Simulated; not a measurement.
# Zn2Se4Al2, a composed functional: a self-consistent calculation at fixed positions

Program: an electronic-structure code (development build), plane waves with its own PAW datasets. The cell is a known structure type with other elements put in, then strained and with its atoms displaced. It was generated, and needn't be a real material.

## Input

Lengths are in Å, energies in eV and positions fractional. Keys for the starting density, mixing and convergence are left out.

```yaml
crystal:
  lattice:
    - [-0.008478, 0.12071, 6.179493]
    - [3.84526, -3.890487, 3.006708]
    - [3.528437, 3.565185, -3.017608]
  atoms:
    - { symbol: Zn, position: [0.183233, 0.047699, 0.954912] }
    - { symbol: Zn, position: [0.73992, 0.023668, 4.5e-05] }
    - { symbol: Se, position: [0.706299, 0.455224, 0.870386] }
    - { symbol: Se, position: [0.231496, 0.14321, 0.47236] }
    - { symbol: Se, position: [0.295332, 0.576219, 0.089986] }
    - { symbol: Se, position: [0.806413, 0.860175, 0.484127] }
    - { symbol: Al, position: [0.818235, 0.462302, 0.516843] }
    - { symbol: Al, position: [0.249931, 0.507115, 0.508276] }
kpoints:
  mp_grid: { grid: [4, 3, 4], shift: [0.5, 0.0, 0.0] }
magnetization:
  spin_polarized: false
scf:
  occupations: { method: fermi_dirac }
  lower_state_search: "off"
hamiltonian:
  pseudopotentials: { kind: paw }
  xc: { exchange: r2scan, correlation: pbesol }
basis:
  ecutwfc: 500
```

## Result

- Free energy: -29684.6937 eV per cell, -3710.5867 eV per atom (its zero depends on the PAW datasets)
- Energy extrapolated to zero smearing: -29684.6595 eV per cell
- Valence electrons: 94
- k-points at the start of the run: 24
- Spin: not polarised

Electrons near each atom are the smooth valence density's integral over a sphere (radii in Å: Zn 1.40, Se 1.40, Al 1.40). The spheres may overlap, only waves up to 11 Å⁻¹ are summed, and the values aren't ionic charges.

| Atom | Electrons |
|---|---|
| Zn 1 | 10.86 |
| Zn 2 | 10.84 |
| Se 3 | 15.13 |
| Se 4 | 15.20 |
| Se 5 | 14.97 |
| Se 6 | 15.08 |
| Al 7 | 1.95 |
| Al 8 | 2.13 |

Long-wave Fourier components of the smooth valence density, as its integral over the cell times exp(-iG·r), in electrons:

| h k l | d, Å | Re | Im |
|---|---|---|---|
| 0 1 0 | 5.512 | 8.79 | -2.55 |
| 0 0 1 | 5.053 | 11.0 | 1.99 |
| 1 0 0 | 4.877 | 2.88 | 0.00 |
| 1 0 -1 | 4.730 | 5.73 | 0.10 |
| 1 1 0 | 4.729 | 1.98 | 0.54 |
| 1 1 -1 | 4.690 | 15.1 | -4.22 |
| 0 1 -1 | 3.775 | -18.9 | 1.16 |
| 0 1 1 | 3.676 | -7.45 | -3.82 |
| 2 1 -1 | 3.088 | 21.9 | -14.3 |
| 1 -1 0 | 3.083 | 21.4 | -0.38 |
| 1 -1 -1 | 3.018 | -32.6 | 5.75 |
| 1 2 -1 | 2.987 | 12.2 | -2.92 |
| 1 2 0 | 2.972 | -39.4 | 6.73 |
| 1 0 1 | 2.914 | -18.8 | -0.19 |

This state isn't known to be the ground state.
